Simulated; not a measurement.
# Ti2S2Mn2N2, PBEsol with spin-orbit coupling: a self-consistent calculation at fixed positions

Program: an electronic-structure code (development build), plane waves with its own PAW datasets. The cell is a known structure type with other elements put in, at an estimated volume. It was generated, and needn't be a real material.

## Input

Lengths are in Å, energies in eV and positions fractional. Keys for the starting density, mixing and convergence are left out.

```yaml
crystal:
  lattice:
    - [3.885156, 0.0, 0.0]
    - [0.0, 3.885156, 0.0]
    - [0.0, 0.0, 8.788083]
  atoms:
    - { symbol: Ti, position: [0.75, 0.25, 0.5], spin: 1, spin_axis: [0.0, 0.0, 1.0] }
    - { symbol: Ti, position: [0.25, 0.75, 0.5], spin: -1, spin_axis: [0.0, 0.0, 1.0] }
    - { symbol: S, position: [0.25, 0.25, 0.3442] }
    - { symbol: S, position: [0.75, 0.75, 0.6558] }
    - { symbol: Mn, position: [0.25, 0.75, 0.0], spin: 4.5, spin_axis: [0.0, 0.0, 1.0] }
    - { symbol: Mn, position: [0.75, 0.25, 0.0], spin: -4.5, spin_axis: [0.0, 0.0, 1.0] }
    - { symbol: "N", position: [0.25, 0.25, 0.9256] }
    - { symbol: "N", position: [0.75, 0.75, 0.0744] }
kpoints:
  mp_grid: { grid: [5, 5, 2], shift: [0.0, 0.0, 0.5] }
magnetization:
  noncollinear: true
  spin_orbit: true
scf:
  occupations: { method: cold, width: 0.0259 }
hamiltonian:
  pseudopotentials: { kind: paw_fr }
  xc: pbesol
basis:
  ecutwfc: 420
```

## Result

- Free energy: -15216.3597 eV per cell, -1902.0450 eV per atom (its zero depends on the PAW datasets)
- Energy extrapolated to zero smearing: -15216.3599 eV per cell
- Valence electrons: 76
- k-points at the start of the run: 9
- Spin: spinor wavefunctions
- Total spin moment of the cell: about (0.0, 0.0, 0.0) μB

Electrons near each atom are the smooth valence density's integral over a sphere (radii in Å: Ti 1.40, S 1.32, Mn 1.40, N 1.02). The spheres may overlap, only waves up to 11 Å⁻¹ are summed, and the values aren't ionic charges. The spin moments are the program's own, under a smooth weight round each atom that overlaps its neighbours', so an atom can show some of a neighbour's spin and they needn't add up to the total.

| Atom | Electrons | Spin moment (x, y, z), μB |
|---|---|---|
| Ti 1 | 11.30 | 0.00, 0.00, 0.00 |
| Ti 2 | 11.30 | 0.00, 0.00, 0.00 |
| S 3 | 5.52 | 0.00, 0.00, 0.00 |
| S 4 | 5.52 | 0.00, 0.00, 0.00 |
| Mn 5 | 14.68 | 0.00, 0.00, 3.03 |
| Mn 6 | 14.68 | 0.00, 0.00, -3.03 |
| N 7 | 4.75 | 0.00, 0.00, 0.00 |
| N 8 | 4.75 | 0.00, 0.00, 0.00 |

Long-wave Fourier components of the smooth valence density, as its integral over the cell times exp(-iG·r), in electrons:

| h k l | d, Å | Re | Im |
|---|---|---|---|
| 0 0 1 | 8.788 | 8.59 | 0.00 |
| 0 0 2 | 4.394 | 45.1 | 0.00 |
| 0 1 1 | 3.553 | -1.95 | 0.00 |
| 0 1 -1 | 3.553 | 1.95 | 0.00 |
| 1 0 1 | 3.553 | -1.95 | 0.00 |
| 1 0 -1 | 3.553 | 1.95 | 0.00 |
| 0 0 3 | 2.929 | 11.8 | 0.00 |
| 0 1 2 | 2.911 | 10.0 | 0.00 |
| 0 1 -2 | 2.911 | -10.0 | 0.00 |
| 1 0 2 | 2.911 | 10.0 | 0.00 |
| 1 0 -2 | 2.911 | -10.0 | 0.00 |
| 1 1 0 | 2.747 | 22.1 | 0.00 |
| 1 -1 0 | 2.747 | -22.1 | 0.00 |
| 1 1 1 | 2.622 | 2.87 | 0.00 |

This state isn't known to be the ground state.
